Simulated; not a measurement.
# O4Al2Rb2, PBE0: a self-consistent calculation at fixed positions

Program: an electronic-structure code (development build), plane waves with its own PAW datasets. The cell matches entry 1541490 of the Crystallography Open Database, at 0.989 times its volume per atom.

## Input

Lengths are in Å, energies in eV and positions fractional. Keys for the starting density, mixing and convergence are left out.

```yaml
crystal:
  lattice:
    - [0.0, 3.940108, 3.940108]
    - [3.940108, 0.0, 3.940108]
    - [3.940108, 3.940108, 0.0]
  atoms:
    - { symbol: O, position: [0.125, 0.125, 0.125] }
    - { symbol: O, position: [0.625, 0.125, 0.125] }
    - { symbol: O, position: [0.125, 0.125, 0.625] }
    - { symbol: O, position: [0.125, 0.625, 0.125] }
    - { symbol: Al, position: [0.0, 0.0, 0.0] }
    - { symbol: Al, position: [0.25, 0.25, 0.25] }
    - { symbol: Rb, position: [0.5, 0.5, 0.5] }
    - { symbol: Rb, position: [0.75, 0.75, 0.75] }
kpoints:
  mp_grid: { grid: [2, 2, 2], shift: [0, 0, 0] }
magnetization:
  spin_polarized: false
scf:
  occupations: { method: fermi_dirac }
hamiltonian:
  pseudopotentials: { kind: paw }
  xc: pbe0
basis:
  ecutwfc: 420
```

## Result

The hybrid ran on the mesh above. Its free energy and density were then corrected to a 4×4×4 mesh, by adding the change that a PBE run showed between the two meshes.

- Free energy: -9895.0590 eV per cell, -1236.8824 eV per atom (its zero depends on the PAW datasets)
- Valence electrons: 48
- k-points at the start of the run: 3
- Spin: not polarised

Electrons near each atom are the smooth valence density's integral over a sphere (radii in Å: O 0.95, Al 1.40, Rb 1.40). The spheres may overlap, only waves up to 11 Å⁻¹ are summed, and the values aren't ionic charges.

| Atom | Electrons |
|---|---|
| O 1 | 5.90 |
| O 2 | 5.90 |
| O 3 | 5.90 |
| O 4 | 5.90 |
| Al 5 | 5.22 |
| Al 6 | 5.22 |
| Rb 7 | 7.47 |
| Rb 8 | 7.47 |

Long-wave Fourier components of the smooth valence density, as its integral over the cell times exp(-iG·r), in electrons:

| h k l | d, Å | Re | Im |
|---|---|---|---|
| 0 0 1 | 4.550 | 3.06 | -3.06 |
| 0 1 0 | 4.550 | 3.06 | -3.06 |
| 1 0 0 | 4.550 | 3.06 | -3.06 |
| 1 1 1 | 4.550 | 3.06 | 3.06 |
| 0 1 -1 | 2.786 | 8.06 | 0.00 |
| 1 0 -1 | 2.786 | 8.06 | 0.00 |
| 1 1 2 | 2.786 | 8.06 | 0.00 |
| 1 2 1 | 2.786 | 8.06 | 0.00 |
| 1 -1 0 | 2.786 | 8.06 | 0.00 |
| 2 1 1 | 2.786 | 8.06 | 0.00 |
| 0 1 2 | 2.376 | -8.18 | -8.18 |
| 0 2 1 | 2.376 | -8.18 | -8.18 |
| 1 0 2 | 2.376 | -8.18 | -8.18 |
| 1 1 -1 | 2.376 | -8.18 | 8.18 |

This state isn't known to be the ground state.
